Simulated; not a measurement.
# VF6Cs2Tl, PBE: a self-consistent calculation at fixed positions

Program: an electronic-structure code (development build), plane waves with its own PAW datasets. The cell is a slab in vacuum. It was generated, and needn't be a real material.

## Input

Lengths are in Å, energies in eV and positions fractional. Keys for the starting density, mixing and convergence are left out.

```yaml
crystal:
  lattice:
    - [6.43895, 0.0, 0.0]
    - [3.237886, -5.437166, 0.0]
    - [0.0, 0.0, 21.16582679]
  atoms:
    - { symbol: V, position: [0.344929, 0.247353, 0.59840926], spin: 2.0 }
    - { symbol: F, position: [0.252489, 0.805632, 0.40780855] }
    - { symbol: F, position: [0.848312, 0.232827, 0.40197874] }
    - { symbol: F, position: [0.033986, 0.403035, 0.54764341] }
    - { symbol: F, position: [0.452624, 0.009422, 0.5483149] }
    - { symbol: F, position: [0.476842, 0.413038, 0.54758702] }
    - { symbol: F, position: [0.831568, 0.81908, 0.40159074] }
    - { symbol: Cs, position: [0.31492, 0.296477, 0.41986293] }
    - { symbol: Cs, position: [0.988839, 0.936041, 0.54039469] }
    - { symbol: Tl, position: [0.634156, 0.631956, 0.47067239] }
kpoints:
  mp_grid: { grid: [3, 4, 1], shift: [0.5, 0.5, 0.0] }
magnetization:
  spin_polarized: true
scf:
  occupations: { method: fermi_dirac }
hamiltonian:
  pseudopotentials: { kind: paw }
  xc: pbe
efield:
  axis: 3
  dipole_correction: true
  amplitude: 0.236
basis:
  ecutwfc: 420
```

## Result

- Free energy: -30549.6694 eV per cell, -3054.9669 eV per atom (its zero depends on the PAW datasets)
- Energy extrapolated to zero smearing: -30549.6020 eV per cell
- Valence electrons: 86
- k-points at the start of the run: 6
- Spin: collinear
- Total spin moment of the cell: about 3.7 μB

Electrons near each atom are the smooth valence density's integral over a sphere (radii in Å: V 1.40, F 0.96, Cs 1.40, Tl 1.40). The spheres may overlap, only waves up to 11 Å⁻¹ are summed, and the values aren't ionic charges. The spin moments are the program's own, from other spheres that don't overlap.

| Atom | Electrons | Spin moment, μB |
|---|---|---|
| V 1 | 12.88 | 1.60 |
| F 2 | 6.56 | 0.17 |
| F 3 | 6.53 | 0.23 |
| F 4 | 6.66 | 0.01 |
| F 5 | 6.80 | 0.02 |
| F 6 | 6.68 | 0.01 |
| F 7 | 6.54 | 0.21 |
| Cs 8 | 6.69 | 0.00 |
| Cs 9 | 6.68 | 0.00 |
| Tl 10 | 11.10 | 0.06 |

Long-wave Fourier components of the smooth valence density, as its integral over the cell times exp(-iG·r), in electrons:

| h k l | d, Å | Re | Im |
|---|---|---|---|
| 0 0 1 | 21.166 | -76.4 | -2.94 |
| 0 0 2 | 10.583 | 51.2 | 3.68 |
| 0 0 3 | 7.055 | -19.6 | -0.96 |
| 1 1 0 | 5.549 | -8.67 | 2.30 |
| 1 0 0 | 5.532 | -8.62 | -6.18 |
| 0 1 0 | 5.437 | -1.68 | -8.70 |
| 1 1 1 | 5.367 | 3.36 | -8.99 |
| 1 1 -1 | 5.367 | 11.7 | 7.50 |
| 1 0 1 | 5.353 | 16.2 | -0.90 |
| 1 0 -1 | 5.353 | 0.28 | 10.3 |
| 0 0 4 | 5.292 | -8.01 | -4.86 |
| 0 1 1 | 5.266 | 12.1 | 5.63 |
| 0 1 -1 | 5.266 | -7.27 | 7.74 |
| 1 1 2 | 4.914 | 2.65 | 10.2 |

This state isn't known to be the ground state.
